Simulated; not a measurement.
# Cl2H2Ca2, a composed functional: a self-consistent calculation at fixed positions

Program: an electronic-structure code (development build), plane waves with its own PAW datasets. The cell is strained, with displaced atoms. It was generated, and needn't be a real material.

## Input

Lengths are in Å, energies in eV and positions fractional. Keys for the starting density, mixing and convergence are left out.

```yaml
crystal:
  lattice:
    - [3.931006, -0.001402, 0.00119]
    - [-0.001402, 3.934313, 0.000597]
    - [0.002116, 0.001063, 7.000606]
  atoms:
    - { symbol: Cl, position: [0.266011, 0.214109, 0.642101] }
    - { symbol: Cl, position: [0.697315, 0.664703, 0.398302] }
    - { symbol: H, position: [0.676529, 0.094838, 0.981943] }
    - { symbol: H, position: [0.268171, 0.780654, 0.014051] }
    - { symbol: Ca, position: [0.270932, 0.175074, 0.191673] }
    - { symbol: Ca, position: [0.712081, 0.732565, 0.814685] }
kpoints:
  mp_grid: { grid: [5, 5, 3], shift: [0.0, 0.0, 0.5] }
magnetization:
  spin_polarized: false
scf:
  occupations: { method: fermi_dirac, width: 0.0327 }
  lower_state_search: "off"
hamiltonian:
  pseudopotentials: { kind: paw }
  xc: { exchange: { b88: 0.71, rpw86: 0.29 }, correlation: pbesol }
basis:
  ecutwfc: 420
```

## Result

- Free energy: -5877.6098 eV per cell, -979.6016 eV per atom (its zero depends on the PAW datasets)
- Energy extrapolated to zero smearing: -5877.6098 eV per cell
- Valence electrons: 36
- k-points at the start of the run: 38
- Spin: not polarised

Electrons near each atom are the smooth valence density's integral over a sphere (radii in Å: Cl 1.28, H 0.66, Ca 1.40). The spheres may overlap, only waves up to 11 Å⁻¹ are summed, and the values aren't ionic charges.

| Atom | Electrons |
|---|---|
| Cl 1 | 6.24 |
| Cl 2 | 6.23 |
| H 3 | 0.71 |
| H 4 | 0.69 |
| Ca 5 | 8.39 |
| Ca 6 | 8.47 |

Long-wave Fourier components of the smooth valence density, as its integral over the cell times exp(-iG·r), in electrons:

| h k l | d, Å | Re | Im |
|---|---|---|---|
| 0 0 1 | 7.001 | -0.43 | 1.06 |
| 0 1 0 | 3.934 | 1.95 | 0.57 |
| 1 0 0 | 3.931 | -5.08 | -0.45 |
| 0 0 2 | 3.500 | -6.89 | 0.33 |
| 0 1 1 | 3.430 | -2.48 | -0.65 |
| 0 1 -1 | 3.429 | 8.10 | 1.65 |
| 1 0 1 | 3.429 | -5.82 | -0.60 |
| 1 0 -1 | 3.427 | 5.76 | -0.35 |
| 1 -1 0 | 2.782 | 14.2 | -3.63 |
| 1 1 0 | 2.780 | -14.2 | -5.76 |
| 0 1 2 | 2.615 | -12.4 | -2.33 |
| 1 0 2 | 2.615 | -11.7 | 0.57 |
| 0 1 -2 | 2.615 | 10.3 | 5.30 |
| 1 0 -2 | 2.613 | 13.1 | 2.72 |

This state isn't known to be the ground state.
